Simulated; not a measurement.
# Re2Y4, a composed functional: a self-consistent calculation at fixed positions

Program: an electronic-structure code (development build), plane waves with its own PAW datasets. The cell is a known structure type with other elements put in, at an estimated volume. It was generated, and needn't be a real material.

## Input

Lengths are in Å, energies in eV and positions fractional. Keys for the starting density, mixing and convergence are left out.

```yaml
crystal:
  lattice:
    - [2.72495675, 4.71976094, 0.0]
    - [-2.72495675, 4.71976094, 0.0]
    - [0.0, 0.0, 7.09666294]
  atoms:
    - { symbol: Re, position: [0.3333, 0.3334, 0.276], spin: 2.0 }
    - { symbol: Re, position: [0.6666, 0.6667, 0.776], spin: -2.0 }
    - { symbol: "Y", position: [0.0, 0.0, 0.028], spin: 0.0 }
    - { symbol: "Y", position: [0.0, 0.0, 0.528], spin: 0.0 }
    - { symbol: "Y", position: [0.3333, 0.3334, 0.796], spin: 0.0 }
    - { symbol: "Y", position: [0.6666, 0.6667, 0.296], spin: 0.0 }
kpoints:
  mp_grid: { grid: [4, 4, 3], shift: [0, 0, 0] }
magnetization:
  spin_polarized: true
scf:
  occupations: { method: fermi_dirac }
hamiltonian:
  pseudopotentials: { kind: paw }
  xc:
    exchange: pbe
    correlation: pbe
    exx: { coeff: 0.197, omega: 0.219 }
basis:
  ecutwfc: 420
```

## Result

- Free energy: -37135.8379 eV per cell, -6189.3063 eV per atom (its zero depends on the PAW datasets)
- Energy extrapolated to zero smearing: -37135.7644 eV per cell
- Valence electrons: 74
- k-points at the start of the run: 26
- Spin: collinear
- Total spin moment of the cell: about 2.4 μB

Electrons near each atom are the smooth valence density's integral over a sphere (radii in Å: Re 1.40, Y 1.40). The spheres may overlap, only waves up to 11 Å⁻¹ are summed, and the values aren't ionic charges. The spin moments are the program's own, from other spheres that don't overlap.

| Atom | Electrons | Spin moment, μB |
|---|---|---|
| Re 1 | 13.19 | 2.00 |
| Re 2 | 13.19 | 2.00 |
| Y 3 | 8.68 | -0.34 |
| Y 4 | 8.68 | -0.34 |
| Y 5 | 8.76 | -0.16 |
| Y 6 | 8.76 | -0.16 |

Long-wave Fourier components of the smooth valence density, as its integral over the cell times exp(-iG·r), in electrons:

| h k l | d, Å | Re | Im |
|---|---|---|---|
| 0 1 0 | 4.720 | -3.96 | 0.01 |
| 1 0 0 | 4.720 | -3.96 | -0.01 |
| 1 1 0 | 4.720 | -3.95 | 0.00 |
| 0 1 1 | 3.930 | -6.60 | -0.41 |
| 0 1 -1 | 3.930 | 6.60 | -0.41 |
| 1 0 1 | 3.930 | -6.60 | -0.41 |
| 1 0 -1 | 3.930 | 6.60 | -0.41 |
| 1 1 1 | 3.930 | 6.60 | 0.41 |
| 1 1 -1 | 3.930 | -6.60 | 0.41 |
| 0 0 2 | 3.548 | -17.1 | 8.69 |
| 0 1 2 | 2.836 | 20.3 | -8.41 |
| 0 1 -2 | 2.836 | 20.3 | 8.40 |
| 1 0 2 | 2.836 | 20.3 | -8.40 |
| 1 0 -2 | 2.836 | 20.3 | 8.41 |

This state isn't known to be the ground state.
